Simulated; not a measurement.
# O8Mn4Ca2, PBE +U: a self-consistent calculation at fixed positions

Program: an electronic-structure code (development build), plane waves with its own PAW datasets. The cell is a known structure type with other elements put in, at an estimated volume. It was generated, and needn't be a real material.

## Input

Lengths are in Å, energies in eV and positions fractional. Keys for the starting density, mixing and convergence are left out.

```yaml
crystal:
  lattice:
    - [5.51597321, 0.0, 0.0]
    - [0.0, 3.73559237, 0.0]
    - [-1.3798269, 0.0, 6.86793326]
  atoms:
    - { symbol: O, position: [0.6377, 0.25, 0.0746] }
    - { symbol: O, position: [0.3623, 0.75, 0.9254] }
    - { symbol: O, position: [0.1361, 0.25, 0.0713] }
    - { symbol: O, position: [0.8639, 0.75, 0.9287] }
    - { symbol: Mn, position: [0.3434, 0.25, 0.8882], spin: 4.5 }
    - { symbol: Mn, position: [0.6566, 0.75, 0.1118], spin: 4.5 }
    - { symbol: Ca, position: [0.7309, 0.25, 0.4273] }
    - { symbol: Ca, position: [0.2691, 0.75, 0.5727] }
    - { symbol: O, position: [0.5472, 0.25, 0.6968] }
    - { symbol: O, position: [0.4528, 0.75, 0.3032] }
    - { symbol: O, position: [0.0612, 0.25, 0.6934] }
    - { symbol: O, position: [0.9388, 0.75, 0.3066] }
    - { symbol: Mn, position: [0.8454, 0.25, 0.871], spin: -4.5 }
    - { symbol: Mn, position: [0.1546, 0.75, 0.129], spin: -4.5 }
kpoints:
  mp_grid: { grid: [4, 5, 3], shift: [0.5, 0.0, 0.5] }
magnetization:
  spin_polarized: true
scf:
  occupations: { method: fermi_dirac }
hamiltonian:
  pseudopotentials: { kind: paw }
  xc: pbe
  hubbard:
    projectors: all-electron-ortho-atomic
    sites:
      - { species: Mn, l: d, u_eff: 1.03 }
      - { species: O, l: p, u_eff: 5.55 }
basis:
  ecutwfc: 420
```

## Result

- Free energy: -23756.6939 eV per cell, -1696.9067 eV per atom (its zero depends on the PAW datasets)
- Energy extrapolated to zero smearing: -23756.6201 eV per cell
- Valence electrons: 128
- k-points at the start of the run: 18
- Spin: collinear
- Total spin moment of the cell: about -3.9 μB

Electrons near each atom are the smooth valence density's integral over a sphere (radii in Å: O 0.95, Mn 1.40, Ca 1.40). The spheres may overlap, only waves up to 11 Å⁻¹ are summed, and the values aren't ionic charges. The spin moments are the program's own, from other spheres that don't overlap.

| Atom | Electrons | Spin moment, μB |
|---|---|---|
| O 1 | 5.96 | 0.01 |
| O 2 | 5.96 | 0.01 |
| O 3 | 5.95 | -0.04 |
| O 4 | 5.95 | -0.04 |
| Mn 5 | 16.33 | 1.62 |
| Mn 6 | 16.33 | 1.62 |
| Ca 7 | 8.62 | -0.01 |
| Ca 8 | 8.62 | -0.01 |
| O 9 | 5.86 | -0.02 |
| O 10 | 5.86 | -0.02 |
| O 11 | 5.87 | -0.02 |
| O 12 | 5.87 | -0.02 |
| Mn 13 | 15.89 | -3.16 |
| Mn 14 | 15.89 | -3.16 |

Long-wave Fourier components of the smooth valence density, as its integral over the cell times exp(-iG·r), in electrons:

| h k l | d, Å | Re | Im |
|---|---|---|---|
| 0 0 1 | 6.868 | 37.0 | 0.00 |
| 1 0 0 | 5.408 | -1.94 | 0.00 |
| 1 0 -1 | 4.725 | -5.40 | 0.00 |
| 1 0 1 | 3.893 | 6.30 | 0.00 |
| 0 0 2 | 3.434 | 6.68 | 0.00 |
| 0 1 1 | 3.282 | 33.8 | 0.00 |
| 0 1 -1 | 3.282 | -33.8 | 0.00 |
| 1 0 -2 | 3.198 | 7.15 | 0.00 |
| 1 1 0 | 3.074 | 10.6 | 0.00 |
| 1 -1 0 | 3.074 | -10.6 | 0.00 |
| 1 1 -1 | 2.930 | -12.4 | 0.00 |
| 1 -1 -1 | 2.930 | 12.4 | 0.00 |
| 2 0 -1 | 2.704 | 14.6 | 0.00 |
| 2 0 0 | 2.704 | -13.7 | 0.00 |

This state isn't known to be the ground state.
